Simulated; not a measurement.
# Si2Cu2Er2, a composed functional: a self-consistent calculation at fixed positions

Program: an electronic-structure code (development build), plane waves with its own PAW datasets. The cell is strained, with displaced atoms. It was generated, and needn't be a real material.

## Input

Lengths are in Å, energies in eV and positions fractional. Keys for the starting density, mixing and convergence are left out.

```yaml
crystal:
  lattice:
    - [4.115297, -0.022058, -0.024102]
    - [-2.076752, 3.649249, -0.014274]
    - [-0.042605, -0.053735, 7.317427]
  atoms:
    - { symbol: Si, position: [0.282976, 0.619691, 0.736625] }
    - { symbol: Si, position: [0.638684, 0.361519, 0.242414] }
    - { symbol: Cu, position: [0.306202, 0.656319, 0.229483] }
    - { symbol: Cu, position: [0.69399, 0.327442, 0.731295] }
    - { symbol: Er, position: [0.997098, 0.965309, 0.007965] }
    - { symbol: Er, position: [0.972178, 0.993681, 0.497065] }
kpoints:
  mp_grid: { grid: [5, 5, 3], shift: [0.5, 0.0, 0.0] }
magnetization:
  spin_polarized: false
scf:
  occupations: { method: fermi_dirac, width: 0.133 }
  lower_state_search: standard
hamiltonian:
  pseudopotentials: { kind: paw }
  xc: { exchange: r2scan, correlation: pbe }
basis:
  ecutwfc: 500
```

## Result

- Free energy: -38731.8808 eV per cell, -6455.3135 eV per atom (its zero depends on the PAW datasets)
- Energy extrapolated to zero smearing: -38731.3403 eV per cell
- Valence electrons: 90
- k-points at the start of the run: 38
- Spin: not polarised

Electrons near each atom are the smooth valence density's integral over a sphere (radii in Å: Si 1.40, Cu 1.40, Er 1.40). The spheres may overlap, only waves up to 11 Å⁻¹ are summed, and the values aren't ionic charges.

| Atom | Electrons |
|---|---|
| Si 1 | 3.68 |
| Si 2 | 3.60 |
| Cu 3 | 18.86 |
| Cu 4 | 18.88 |
| Er 5 | 19.98 |
| Er 6 | 19.99 |

Long-wave Fourier components of the smooth valence density, as its integral over the cell times exp(-iG·r), in electrons:

| h k l | d, Å | Re | Im |
|---|---|---|---|
| 0 0 1 | 7.316 | 0.06 | -1.36 |
| 0 0 2 | 3.658 | -1.70 | -9.24 |
| 0 1 0 | 3.638 | 13.4 | 3.19 |
| 1 -1 0 | 3.598 | 10.8 | -0.26 |
| 1 0 0 | 3.565 | 19.6 | 2.72 |
| 0 1 -1 | 3.277 | -24.5 | 5.60 |
| 0 1 1 | 3.239 | 23.3 | 5.89 |
| 1 -1 -1 | 3.233 | -20.6 | 0.40 |
| 1 0 -1 | 3.227 | 25.7 | -5.30 |
| 1 -1 1 | 3.225 | 20.4 | -5.09 |
| 1 0 1 | 3.183 | -25.4 | -6.03 |
| 0 1 -2 | 2.599 | 39.7 | 1.39 |
| 1 0 -2 | 2.576 | 35.6 | 1.04 |
| 1 -1 -2 | 2.569 | 42.2 | -4.88 |

This state isn't known to be the ground state.
